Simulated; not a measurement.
# Hg2F2O2, r2SCAN: a self-consistent calculation at fixed positions

Program: an electronic-structure code (development build), plane waves with its own PAW datasets. The cell is a known structure type with other elements put in, at an estimated volume. It was generated, and needn't be a real material.

## Input

Lengths are in Å, energies in eV and positions fractional. Keys for the starting density, mixing and convergence are left out.

```yaml
crystal:
  lattice:
    - [3.568355, 0.0, 0.0]
    - [0.0, 3.568355, 0.0]
    - [0.0, 0.0, 5.922557]
  atoms:
    - { symbol: Hg, position: [0.0, 0.5, 0.2077] }
    - { symbol: Hg, position: [0.5, 0.0, 0.7923] }
    - { symbol: F, position: [0.0, 0.5, 0.6524] }
    - { symbol: F, position: [0.5, 0.0, 0.3476] }
    - { symbol: O, position: [0.0, 0.0, 0.0] }
    - { symbol: O, position: [0.5, 0.5, 0.0] }
kpoints:
  mp_grid: { grid: [5, 5, 3], shift: [0.5, 0.5, 0.5] }
magnetization:
  spin_polarized: false
scf:
  occupations: { method: gaussian, width: 0.0115 }
  lower_state_search: "off"
hamiltonian:
  pseudopotentials: { kind: paw }
  xc: r2scan
basis:
  ecutwfc: 500
```

## Result

- Free energy: -30403.0658 eV per cell, -5067.1776 eV per atom (its zero depends on the PAW datasets)
- Energy extrapolated to zero smearing: -30403.0654 eV per cell
- Valence electrons: 66
- k-points at the start of the run: 12
- Spin: not polarised

Electrons near each atom are the smooth valence density's integral over a sphere (radii in Å: Hg 1.40, F 0.96, O 0.95). The spheres may overlap, only waves up to 11 Å⁻¹ are summed, and the values aren't ionic charges.

| Atom | Electrons |
|---|---|
| Hg 1 | 18.52 |
| Hg 2 | 18.52 |
| F 3 | 6.65 |
| F 4 | 6.65 |
| O 5 | 5.57 |
| O 6 | 5.57 |

Long-wave Fourier components of the smooth valence density, as its integral over the cell times exp(-iG·r), in electrons:

| h k l | d, Å | Re | Im |
|---|---|---|---|
| 0 0 1 | 5.923 | 12.5 | 0.00 |
| 0 1 1 | 3.057 | 0.00 | 15.2 |
| 0 1 -1 | 3.057 | 0.00 | -15.2 |
| 1 0 1 | 3.057 | 0.00 | -15.2 |
| 1 0 -1 | 3.057 | 0.00 | 15.2 |
| 0 0 2 | 2.961 | -16.1 | 0.00 |
| 1 1 0 | 2.523 | -23.4 | 0.00 |
| 1 -1 0 | 2.523 | -23.4 | 0.00 |
| 1 1 1 | 2.321 | 7.31 | 0.00 |
| 1 1 -1 | 2.321 | 7.31 | 0.00 |
| 1 -1 1 | 2.321 | 7.31 | 0.00 |
| 1 -1 -1 | 2.321 | 7.31 | 0.00 |
| 0 1 2 | 2.279 | 0.00 | 18.2 |
| 0 1 -2 | 2.279 | 0.00 | -18.2 |

This state isn't known to be the ground state.
